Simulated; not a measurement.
# Rb3Cl6Sc, PBE: a self-consistent calculation at fixed positions

Program: an electronic-structure code (development build), plane waves with its own PAW datasets. The cell matches entry 7700433 of the Crystallography Open Database, at 1.036 times its volume per atom.

## Input

Lengths are in Å, energies in eV and positions fractional. Keys for the starting density, mixing and convergence are left out.

```yaml
crystal:
  lattice:
    - [0.0, 5.407458, 5.407458]
    - [5.407458, 0.0, 5.407458]
    - [5.407458, 5.407458, 0.0]
  atoms:
    - { symbol: Rb, position: [0.25, 0.25, 0.25] }
    - { symbol: Rb, position: [0.75, 0.75, 0.75] }
    - { symbol: Rb, position: [0.5, 0.5, 0.5] }
    - { symbol: Cl, position: [0.2299, 0.7701, 0.7701] }
    - { symbol: Cl, position: [0.7701, 0.2299, 0.7701] }
    - { symbol: Cl, position: [0.7701, 0.2299, 0.2299] }
    - { symbol: Cl, position: [0.2299, 0.7701, 0.2299] }
    - { symbol: Cl, position: [0.7701, 0.7701, 0.2299] }
    - { symbol: Cl, position: [0.2299, 0.2299, 0.7701] }
    - { symbol: Sc, position: [0.0, 0.0, 0.0] }
kpoints:
  mp_grid: { grid: [3, 3, 3], shift: [0.0, 0.0, 0.0] }
magnetization:
  spin_polarized: false
scf:
  occupations: { method: gaussian, width: 0.0252 }
  lower_state_search: "off"
hamiltonian:
  pseudopotentials: { kind: paw }
  xc: pbe
basis:
  ecutwfc: 420
```

## Result

- Free energy: -18435.0126 eV per cell, -1843.5013 eV per atom (its zero depends on the PAW datasets)
- Energy extrapolated to zero smearing: -18435.0126 eV per cell
- Valence electrons: 80
- k-points at the start of the run: 4
- Spin: not polarised

Electrons near each atom are the smooth valence density's integral over a sphere (radii in Å: Rb 1.40, Cl 1.28, Sc 1.40). The spheres may overlap, only waves up to 11 Å⁻¹ are summed, and the values aren't ionic charges.

| Atom | Electrons |
|---|---|
| Rb 1 | 7.42 |
| Rb 2 | 7.42 |
| Rb 3 | 7.56 |
| Cl 4 | 6.25 |
| Cl 5 | 6.25 |
| Cl 6 | 6.25 |
| Cl 7 | 6.25 |
| Cl 8 | 6.25 |
| Cl 9 | 6.25 |
| Sc 10 | 9.58 |

Long-wave Fourier components of the smooth valence density, as its integral over the cell times exp(-iG·r), in electrons:

| h k l | d, Å | Re | Im |
|---|---|---|---|
| 0 0 1 | 6.244 | 6.58 | 0.00 |
| 0 1 0 | 6.244 | 6.58 | 0.00 |
| 1 0 0 | 6.244 | 6.58 | 0.00 |
| 1 1 1 | 6.244 | 6.58 | 0.00 |
| 0 1 1 | 5.407 | 14.1 | 0.00 |
| 1 0 1 | 5.407 | 14.1 | 0.00 |
| 1 1 0 | 5.407 | 14.1 | 0.00 |
| 0 1 -1 | 3.824 | 14.7 | 0.00 |
| 1 0 -1 | 3.824 | 14.7 | 0.00 |
| 1 1 2 | 3.824 | 14.7 | 0.00 |
| 1 -1 0 | 3.824 | 14.7 | 0.00 |
| 1 2 1 | 3.824 | 14.7 | 0.00 |
| 2 1 1 | 3.824 | 14.7 | 0.00 |
| 0 1 2 | 3.261 | 1.04 | 0.00 |

This state isn't known to be the ground state.
